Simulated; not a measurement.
# Se2U2, PBE: a self-consistent calculation at fixed positions

Program: an electronic-structure code (development build), plane waves with its own PAW datasets. The cell matches entry 2300551 of the Crystallography Open Database, at 1.033 times its volume per atom.

## Input

Lengths are in Å, energies in eV and positions fractional. Keys for the starting density, mixing and convergence are left out.

```yaml
crystal:
  lattice:
    - [0.0, 2.90994819, 2.90994819]
    - [2.90994819, 0.0, 2.90994819]
    - [5.81989638, 5.81989638, 0.0]
  atoms:
    - { symbol: Se, position: [0.0, 0.0, 0.0] }
    - { symbol: Se, position: [0.0, 0.0, 0.5] }
    - { symbol: U, position: [0.5, 0.5, 0.25], spin: 2.0 }
    - { symbol: U, position: [0.5, 0.5, 0.75], spin: 2.0 }
kpoints:
  mp_grid: { grid: [5, 5, 3], shift: [0.5, 0.5, 0.0] }
magnetization:
  spin_polarized: true
scf:
  occupations: { method: fermi_dirac }
  lower_state_search: "off"
hamiltonian:
  pseudopotentials: { kind: paw }
  xc: pbe
basis:
  ecutwfc: 420
```

## Result

- Free energy: -39123.3227 eV per cell, -9780.8307 eV per atom (its zero depends on the PAW datasets)
- Energy extrapolated to zero smearing: -39123.1210 eV per cell
- Valence electrons: 60
- k-points at the start of the run: 24
- Spin: collinear
- Total spin moment of the cell: about 5.5 μB

Electrons near each atom are the smooth valence density's integral over a sphere (radii in Å: Se 1.40, U 1.40). The spheres may overlap, only waves up to 11 Å⁻¹ are summed, and the values aren't ionic charges. The spin moments are the program's own, from other spheres that don't overlap.

| Atom | Electrons | Spin moment, μB |
|---|---|---|
| Se 1 | 15.25 | -0.03 |
| Se 2 | 15.25 | -0.03 |
| U 3 | 10.90 | 2.30 |
| U 4 | 10.90 | 2.30 |

Long-wave Fourier components of the smooth valence density, as the integral over the cell of the density times exp(-iG·r), in electrons:

| h k l | d, Å | Re | Im |
|---|---|---|---|
| 0 0 2 | 3.360 | 10.3 | 0.00 |
| 0 1 0 | 3.360 | 10.3 | 0.00 |
| 1 0 0 | 3.360 | 10.3 | 0.00 |
| 1 1 2 | 3.360 | 10.3 | 0.00 |
| 0 1 2 | 2.910 | 31.8 | 0.00 |
| 1 0 2 | 2.910 | 31.8 | 0.00 |
| 1 1 0 | 2.910 | 31.8 | 0.00 |
| 0 1 -2 | 2.058 | 20.7 | 0.00 |
| 1 0 -2 | 2.058 | 20.7 | 0.00 |
| 1 1 4 | 2.058 | 20.7 | 0.00 |
| 1 2 2 | 2.058 | 20.7 | 0.00 |
| 1 -1 0 | 2.058 | 20.7 | 0.00 |
| 2 1 2 | 2.058 | 20.7 | 0.00 |
| 0 1 4 | 1.755 | 11.0 | 0.00 |

This state isn't known to be the ground state. An open f shell has many self-consistent states, and a run often ends in a higher one.
